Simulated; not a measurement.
# YbP, r2SCAN +U with spin-orbit coupling: a self-consistent calculation at fixed positions

Program: an electronic-structure code (development build), plane waves with its own PAW datasets. The cell is a known structure type with other elements put in, at an estimated volume, with no exact symmetry. It was generated, and needn't be a real material.

## Input

Lengths are in Å, energies in eV and positions fractional. Keys for the starting density, mixing and convergence are left out.

```yaml
crystal:
  lattice:
    - [0.0, 2.76895907, 2.76895907]
    - [2.76895907, 0.0, 2.76895907]
    - [2.76895907, 2.76895907, 0.0]
  atoms:
    - { symbol: Yb, position: [0.984172239, 0.962256415, 0.050416431] }
    - { symbol: P, position: [0.556264209, 0.493567507, 0.461031441] }
kpoints:
  mp_grid: { grid: [6, 6, 6], shift: [0.0, 0.0, 0.0] }
magnetization:
  noncollinear: true
  spin_orbit: true
scf:
  occupations: { method: fermi_dirac, width: 0.0396 }
hamiltonian:
  pseudopotentials: { kind: paw_fr }
  xc: r2scan
  hubbard:
    projectors: all-electron-ortho-atomic
    sites: [{ species: Yb, l: f, u: 4.24, j: 0.76 }]
basis:
  ecutwfc: 500
```

## Result

- Free energy: -14542.6612 eV per cell, -7271.3306 eV per atom (its zero depends on the PAW datasets)
- Energy extrapolated to zero smearing: -14542.6550 eV per cell
- Valence electrons: 29
- k-points at the start of the run: 112
- Spin: spinor wavefunctions, with every site's spin moment under 0.01 μB

Electrons near each atom are the smooth valence density's integral over a sphere (radii in Å: Yb 1.40, P 1.39). The spheres may overlap, only waves up to 11 Å⁻¹ are summed, and the values aren't ionic charges.

| Atom | Electrons |
|---|---|
| Yb 1 | 22.18 |
| P 2 | 4.69 |

Eigenvalues of the Hubbard occupation matrices (spin and orbital together):

- Yb 1 4f: 0.87 0.87 0.96 0.96 0.97 0.97 0.99 0.99 0.99 0.99 1.00 1.00 1.00 1.00

Long-wave Fourier components of the smooth valence density, as its integral over the cell times exp(-iG·r), in electrons:

| h k l | d, Å | Re | Im |
|---|---|---|---|
| 0 0 1 | 3.197 | 14.1 | -5.86 |
| 0 1 0 | 3.197 | 14.4 | 3.93 |
| 1 0 0 | 3.197 | 15.0 | 2.45 |
| 1 1 1 | 3.197 | 14.9 | 0.49 |
| 0 1 1 | 2.769 | 17.0 | -0.80 |
| 1 0 1 | 2.769 | 16.8 | -3.53 |
| 1 1 0 | 2.769 | 16.2 | 4.64 |
| 0 1 -1 | 1.958 | 10.1 | 6.04 |
| 1 0 -1 | 1.958 | 10.8 | 4.54 |
| 1 1 2 | 1.958 | 11.3 | -3.35 |
| 1 2 1 | 1.958 | 11.4 | 2.93 |
| 1 -1 0 | 1.958 | 11.7 | -1.68 |
| 2 1 1 | 1.958 | 11.7 | 1.28 |
| 0 1 2 | 1.670 | 8.86 | -3.64 |

A later search on this cell and these settings reached a state 245 meV per atom lower, so the state above isn't the ground state.
